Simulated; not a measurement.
# SeRb2Br6, r2SCAN: a self-consistent calculation at fixed positions

Program: an electronic-structure code (development build), plane waves with its own PAW datasets. The cell is a known structure type with other elements put in, at an estimated volume. It was generated, and needn't be a real material.

## Input

Lengths are in Å, energies in eV and positions fractional. Keys for the starting density, mixing and convergence are left out.

```yaml
crystal:
  lattice:
    - [0.0, 5.241035, 5.241035]
    - [5.241035, 0.0, 5.241035]
    - [5.241035, 5.241035, 0.0]
  atoms:
    - { symbol: Se, position: [0.0, 0.0, 0.0] }
    - { symbol: Rb, position: [0.25, 0.25, 0.25] }
    - { symbol: Rb, position: [0.75, 0.75, 0.75] }
    - { symbol: Br, position: [0.755, 0.245, 0.245] }
    - { symbol: Br, position: [0.245, 0.755, 0.245] }
    - { symbol: Br, position: [0.245, 0.755, 0.755] }
    - { symbol: Br, position: [0.755, 0.245, 0.755] }
    - { symbol: Br, position: [0.245, 0.245, 0.755] }
    - { symbol: Br, position: [0.755, 0.755, 0.245] }
kpoints:
  mp_grid: { grid: [3, 3, 3], shift: [0.0, 0.0, 0.0] }
magnetization:
  spin_polarized: false
scf:
  occupations: { method: gaussian, width: 0.1269 }
  lower_state_search: "off"
hamiltonian:
  pseudopotentials: { kind: paw }
  xc: r2scan
basis:
  ecutwfc: 500
```

## Result

- Free energy: -28800.6750 eV per cell, -3200.0750 eV per atom (its zero depends on the PAW datasets)
- Energy extrapolated to zero smearing: -28800.6750 eV per cell
- Valence electrons: 76
- k-points at the start of the run: 4
- Spin: not polarised

Electrons near each atom are the smooth valence density's integral over a sphere (radii in Å: Se 1.40, Rb 1.40, Br 1.40). The spheres may overlap, only waves up to 11 Å⁻¹ are summed, and the values aren't ionic charges.

| Atom | Electrons |
|---|---|
| Se 1 | 14.75 |
| Rb 2 | 7.43 |
| Rb 3 | 7.43 |
| Br 4 | 6.06 |
| Br 5 | 6.06 |
| Br 6 | 6.06 |
| Br 7 | 6.06 |
| Br 8 | 6.06 |
| Br 9 | 6.06 |

Long-wave Fourier components of the smooth valence density, as its integral over the cell times exp(-iG·r), in electrons:

| h k l | d, Å | Re | Im |
|---|---|---|---|
| 0 0 1 | 6.052 | 15.2 | 0.00 |
| 0 1 0 | 6.052 | 15.2 | 0.00 |
| 1 0 0 | 6.052 | 15.2 | 0.00 |
| 1 1 1 | 6.052 | 15.2 | 0.00 |
| 0 1 1 | 5.241 | 10.8 | 0.00 |
| 1 0 1 | 5.241 | 10.8 | 0.00 |
| 1 1 0 | 5.241 | 10.8 | 0.00 |
| 0 1 -1 | 3.706 | 14.4 | 0.00 |
| 1 0 -1 | 3.706 | 14.4 | 0.00 |
| 1 1 2 | 3.706 | 14.4 | 0.00 |
| 1 2 1 | 3.706 | 14.4 | 0.00 |
| 1 -1 0 | 3.706 | 14.4 | 0.00 |
| 2 1 1 | 3.706 | 14.4 | 0.00 |
| 0 1 2 | 3.160 | 10.8 | 0.00 |

This state isn't known to be the ground state.
